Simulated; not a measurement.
# Yb2Cu2Si2, a composed functional +U: a self-consistent calculation at fixed positions

Program: an electronic-structure code (development build), plane waves with its own PAW datasets. The cell matches entry 1542221 of the Crystallography Open Database, at 1.039 times its volume per atom.

## Input

Lengths are in Å, energies in eV and positions fractional. Keys for the starting density, mixing and convergence are left out.

```yaml
crystal:
  lattice:
    - [2.091437, 3.62247, 0.0]
    - [-2.091437, 3.62247, 0.0]
    - [0.0, 0.0, 7.241536]
  atoms:
    - { symbol: Yb, position: [0.0, 0.0, 0.0] }
    - { symbol: Yb, position: [0.0, 0.0, 0.5] }
    - { symbol: Cu, position: [0.3333, 0.3334, 0.25] }
    - { symbol: Cu, position: [0.6666, 0.6667, 0.75] }
    - { symbol: Si, position: [0.3333, 0.3334, 0.75] }
    - { symbol: Si, position: [0.6666, 0.6667, 0.25] }
kpoints:
  mp_grid: { grid: [5, 5, 3], shift: [0.0, 0.0, 0.5] }
magnetization:
  spin_polarized: false
scf:
  occupations: { method: cold, width: 0.1517 }
hamiltonian:
  pseudopotentials: { kind: paw }
  xc: { exchange: r2scan, correlation: pbe }
  hubbard:
    projectors: all-electron-ortho-atomic
    sites: [{ species: Yb, l: f, u_eff: 2.76 }]
basis:
  ecutwfc: 500
```

## Result

- Free energy: -42148.9343 eV per cell, -7024.8224 eV per atom (its zero depends on the PAW datasets)
- Energy extrapolated to zero smearing: -42148.9403 eV per cell
- Valence electrons: 94
- k-points at the start of the run: 18
- Spin: not polarised

Electrons near each atom are the smooth valence density's integral over a sphere (radii in Å: Yb 1.40, Cu 1.40, Si 1.40). The spheres may overlap, only waves up to 11 Å⁻¹ are summed, and the values aren't ionic charges.

| Atom | Electrons |
|---|---|
| Yb 1 | 22.12 |
| Yb 2 | 22.12 |
| Cu 3 | 18.80 |
| Cu 4 | 18.80 |
| Si 5 | 3.50 |
| Si 6 | 3.50 |

Eigenvalues of the Hubbard occupation matrices (for one spin):

- Yb 1 4f: 0.96 0.97 0.97 0.99 0.99 0.99 0.99
- Yb 2 4f: 0.96 0.97 0.97 0.99 0.99 0.99 0.99

Long-wave Fourier components of the smooth valence density, as its integral over the cell times exp(-iG·r), in electrons:

| h k l | d, Å | Re | Im |
|---|---|---|---|
| 0 1 0 | 3.623 | 18.9 | 0.01 |
| 1 0 0 | 3.623 | 18.9 | -0.01 |
| 1 1 0 | 3.623 | 18.9 | 0.00 |
| 0 0 2 | 3.621 | 1.49 | 0.00 |
| 0 1 1 | 3.240 | -23.8 | 0.01 |
| 0 1 -1 | 3.240 | 23.8 | -0.01 |
| 1 0 1 | 3.240 | -23.8 | -0.01 |
| 1 0 -1 | 3.240 | 23.8 | 0.01 |
| 1 1 1 | 3.240 | 23.8 | 0.00 |
| 1 1 -1 | 3.240 | -23.8 | 0.00 |
| 0 1 2 | 2.561 | 43.7 | 0.00 |
| 0 1 -2 | 2.561 | 43.7 | 0.00 |
| 1 0 2 | 2.561 | 43.7 | 0.00 |
| 1 0 -2 | 2.561 | 43.7 | 0.00 |

This state isn't known to be the ground state.
